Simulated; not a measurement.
# SbZn, PBE: a self-consistent calculation at fixed positions

Program: an electronic-structure code (development build), plane waves with its own PAW datasets. The cell is a known structure type with other elements put in, then strained and with its atoms displaced. It was generated, and needn't be a real material.

## Input

Lengths are in Å, energies in eV and positions fractional. Keys for the starting density, mixing and convergence are left out.

```yaml
crystal:
  lattice:
    - [0.061722, 2.726427, 2.709562]
    - [2.975681, -0.094403, 2.865687]
    - [2.931806, 2.838677, -0.050528]
  atoms:
    - { symbol: Sb, position: [0.984688, 0.042483, 0.997588] }
    - { symbol: Zn, position: [0.517063, 0.488606, 0.534927] }
kpoints:
  mp_grid: { grid: [6, 5, 5], shift: [0.5, 0.5, 0.0] }
magnetization:
  spin_polarized: false
scf:
  occupations: { method: gaussian, width: 0.0345 }
  lower_state_search: "off"
hamiltonian:
  pseudopotentials: { kind: paw }
  xc: pbe
basis:
  ecutwfc: 420
```

## Result

- Free energy: -9803.2208 eV per cell, -4901.6104 eV per atom (its zero depends on the PAW datasets)
- Energy extrapolated to zero smearing: -9803.2203 eV per cell
- Valence electrons: 27
- k-points at the start of the run: 75
- Spin: not polarised

Electrons near each atom are the smooth valence density's integral over a sphere (radii in Å: Sb 1.40, Zn 1.40). The spheres may overlap, only waves up to 11 Å⁻¹ are summed, and the values aren't ionic charges.

| Atom | Electrons |
|---|---|
| Sb 1 | 13.04 |
| Zn 2 | 11.19 |

Long-wave Fourier components of the smooth valence density, as its integral over the cell times exp(-iG·r), in electrons:

| h k l | d, Å | Re | Im |
|---|---|---|---|
| 0 1 0 | 3.410 | 0.46 | -3.23 |
| 0 0 1 | 3.342 | 0.94 | 2.09 |
| 1 1 1 | 3.257 | 0.84 | 0.76 |
| 1 0 0 | 3.166 | 0.59 | 1.82 |
| 0 1 1 | 2.921 | 16.5 | -3.36 |
| 1 0 1 | 2.824 | 16.0 | -1.70 |
| 1 1 0 | 2.806 | 16.3 | -1.69 |
| 0 1 -1 | 2.068 | 12.0 | 0.21 |
| 1 2 1 | 2.062 | 11.9 | -3.67 |
| 1 1 2 | 2.039 | 11.7 | -3.80 |
| 1 -1 0 | 2.022 | 11.9 | 0.94 |
| 1 0 -1 | 1.987 | 12.1 | 1.18 |
| 2 1 1 | 1.921 | 11.3 | -2.52 |
| 0 2 1 | 1.777 | -1.37 | -2.09 |

This state isn't known to be the ground state.
